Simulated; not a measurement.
# S8Tl3Au2P2, a composed functional: a self-consistent calculation at fixed positions

Program: an electronic-structure code (development build), plane waves with its own PAW datasets. The cell is a crystal's, with a point defect. It was generated, and needn't be a real material.

## Input

Lengths are in Å, energies in eV and positions fractional. Keys for the starting density, mixing and convergence are left out.

```yaml
crystal:
  lattice:
    - [6.285978, -0.057448, -0.098077]
    - [-0.059316, 6.429456, 0.094497]
    - [-0.738446, 0.135444, 8.717052]
  atoms:
    - { symbol: S, position: [0.884103, 0.480086, 0.243573] }
    - { symbol: S, position: [0.103253, 0.989077, 0.757519] }
    - { symbol: S, position: [0.115989, 0.496669, 0.759027] }
    - { symbol: S, position: [0.904276, 0.995822, 0.253825] }
    - { symbol: Tl, position: [0.424579, 0.261817, 0.149221] }
    - { symbol: Tl, position: [0.555865, 0.737966, 0.842253] }
    - { symbol: S, position: [0.30467, 0.260618, 0.509738] }
    - { symbol: S, position: [0.709305, 0.750085, 0.492226] }
    - { symbol: Au, position: [0.010194, 0.483335, 0.002414] }
    - { symbol: Au, position: [0.008805, 0.017824, 0.995331] }
    - { symbol: P, position: [0.2946, 0.262401, 0.749071] }
    - { symbol: P, position: [0.719066, 0.741115, 0.274671] }
    - { symbol: Tl, position: [0.195815, 0.741685, 0.453916] }
    - { symbol: S, position: [0.54923, 0.226748, 0.845831] }
    - { symbol: S, position: [0.45614, 0.750795, 0.154931] }
kpoints:
  mp_grid: { grid: [3, 3, 2], shift: [0.0, 0.5, 0.5] }
magnetization:
  spin_polarized: false
scf:
  occupations: { method: fermi_dirac }
  lower_state_search: "off"
hamiltonian:
  pseudopotentials: { kind: paw }
  xc: { exchange: r2scan, correlation: pbe }
basis:
  ecutwfc: 500
```

## Result

- Free energy: -69461.3147 eV per cell, -4630.7543 eV per atom (its zero depends on the PAW datasets)
- Energy extrapolated to zero smearing: -69461.2204 eV per cell
- Valence electrons: 135
- k-points at the start of the run: 9
- Spin: not polarised

Electrons near each atom are the smooth valence density's integral over a sphere (radii in Å: S 1.32, Tl 1.40, Au 1.40, P 1.39). The spheres may overlap, only waves up to 11 Å⁻¹ are summed, and the values aren't ionic charges.

| Atom | Electrons |
|---|---|
| S 1 | 5.60 |
| S 2 | 5.58 |
| S 3 | 5.77 |
| S 4 | 5.58 |
| Tl 5 | 11.17 |
| Tl 6 | 11.16 |
| S 7 | 5.34 |
| S 8 | 5.59 |
| Au 9 | 17.96 |
| Au 10 | 17.96 |
| P 11 | 6.32 |
| P 12 | 6.29 |
| Tl 13 | 11.13 |
| S 14 | 5.86 |
| S 15 | 5.70 |

Long-wave Fourier components of the smooth valence density, as its integral over the cell times exp(-iG·r), in electrons:

| h k l | d, Å | Re | Im |
|---|---|---|---|
| 0 0 1 | 8.702 | 32.8 | -2.68 |
| 0 1 0 | 6.427 | -2.27 | 7.07 |
| 1 0 0 | 6.255 | 18.4 | -13.3 |
| 1 0 -1 | 5.337 | 9.36 | 7.54 |
| 0 1 1 | 5.243 | 0.49 | -12.9 |
| 0 1 -1 | 5.099 | -0.35 | -15.2 |
| 1 0 1 | 4.855 | 22.5 | 3.61 |
| 1 -1 0 | 4.518 | 11.1 | 1.24 |
| 1 1 0 | 4.448 | -8.39 | 0.80 |
| 0 0 2 | 4.351 | 14.6 | 6.63 |
| 1 -1 -1 | 4.170 | 10.5 | 3.65 |
| 1 1 -1 | 4.044 | -9.03 | -5.10 |
| 1 1 1 | 3.882 | 2.76 | -7.87 |
| 1 -1 1 | 3.866 | -3.20 | 7.34 |

This state isn't known to be the ground state.
